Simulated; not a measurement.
# Ge2Pt2Zr2, r2SCAN: a self-consistent calculation at fixed positions

Program: an electronic-structure code (development build), plane waves with its own PAW datasets. The cell is a known structure type with other elements put in, at an estimated volume. It was generated, and needn't be a real material.

## Input

Lengths are in Å, energies in eV and positions fractional. Keys for the starting density, mixing and convergence are left out.

```yaml
crystal:
  lattice:
    - [3.519217, 0.0, 0.0]
    - [0.0, 3.519217, 0.0]
    - [0.0, 0.0, 7.827663]
  atoms:
    - { symbol: Ge, position: [0.0, 0.0, 0.0] }
    - { symbol: Ge, position: [0.5, 0.5, 0.0] }
    - { symbol: Pt, position: [0.0, 0.5, 0.628] }
    - { symbol: Pt, position: [0.5, 0.0, 0.372] }
    - { symbol: Zr, position: [0.0, 0.5, 0.249] }
    - { symbol: Zr, position: [0.5, 0.0, 0.751] }
kpoints:
  mp_grid: { grid: [5, 5, 3], shift: [0.5, 0.5, 0.5] }
magnetization:
  spin_polarized: false
scf:
  occupations: { method: fermi_dirac }
  lower_state_search: "off"
hamiltonian:
  pseudopotentials: { kind: paw }
  xc: r2scan
basis:
  ecutwfc: 500
```

## Result

- Free energy: -42070.9858 eV per cell, -7011.8310 eV per atom (its zero depends on the PAW datasets)
- Energy extrapolated to zero smearing: -42070.9344 eV per cell
- Valence electrons: 88
- k-points at the start of the run: 12
- Spin: not polarised

Electrons near each atom are the smooth valence density's integral over a sphere (radii in Å: Ge 1.40, Pt 1.40, Zr 1.40). The spheres may overlap, only waves up to 11 Å⁻¹ are summed, and the values aren't ionic charges.

| Atom | Electrons |
|---|---|
| Ge 1 | 13.68 |
| Ge 2 | 13.68 |
| Pt 3 | 17.19 |
| Pt 4 | 17.19 |
| Zr 5 | 10.48 |
| Zr 6 | 10.48 |

Long-wave Fourier components of the smooth valence density, as the integral over the cell of the density times exp(-iG·r), in electrons:

| h k l | d, Å | Re | Im |
|---|---|---|---|
| 0 0 1 | 7.828 | 3.30 | 0.00 |
| 0 0 2 | 3.914 | 5.60 | 0.00 |
| 0 1 1 | 3.210 | 0.00 | -3.91 |
| 0 1 -1 | 3.210 | 0.00 | 3.91 |
| 1 0 1 | 3.210 | 0.00 | 3.91 |
| 1 0 -1 | 3.210 | 0.00 | -3.91 |
| 0 1 2 | 2.617 | 0.00 | 19.1 |
| 0 1 -2 | 2.617 | 0.00 | -19.1 |
| 1 0 2 | 2.617 | 0.00 | -19.1 |
| 1 0 -2 | 2.617 | 0.00 | 19.1 |
| 0 0 3 | 2.609 | 31.6 | 0.00 |
| 1 1 0 | 2.489 | -9.67 | 0.00 |
| 1 -1 0 | 2.489 | -9.67 | 0.00 |
| 1 1 1 | 2.372 | 28.2 | 0.00 |

This state isn't known to be the ground state.
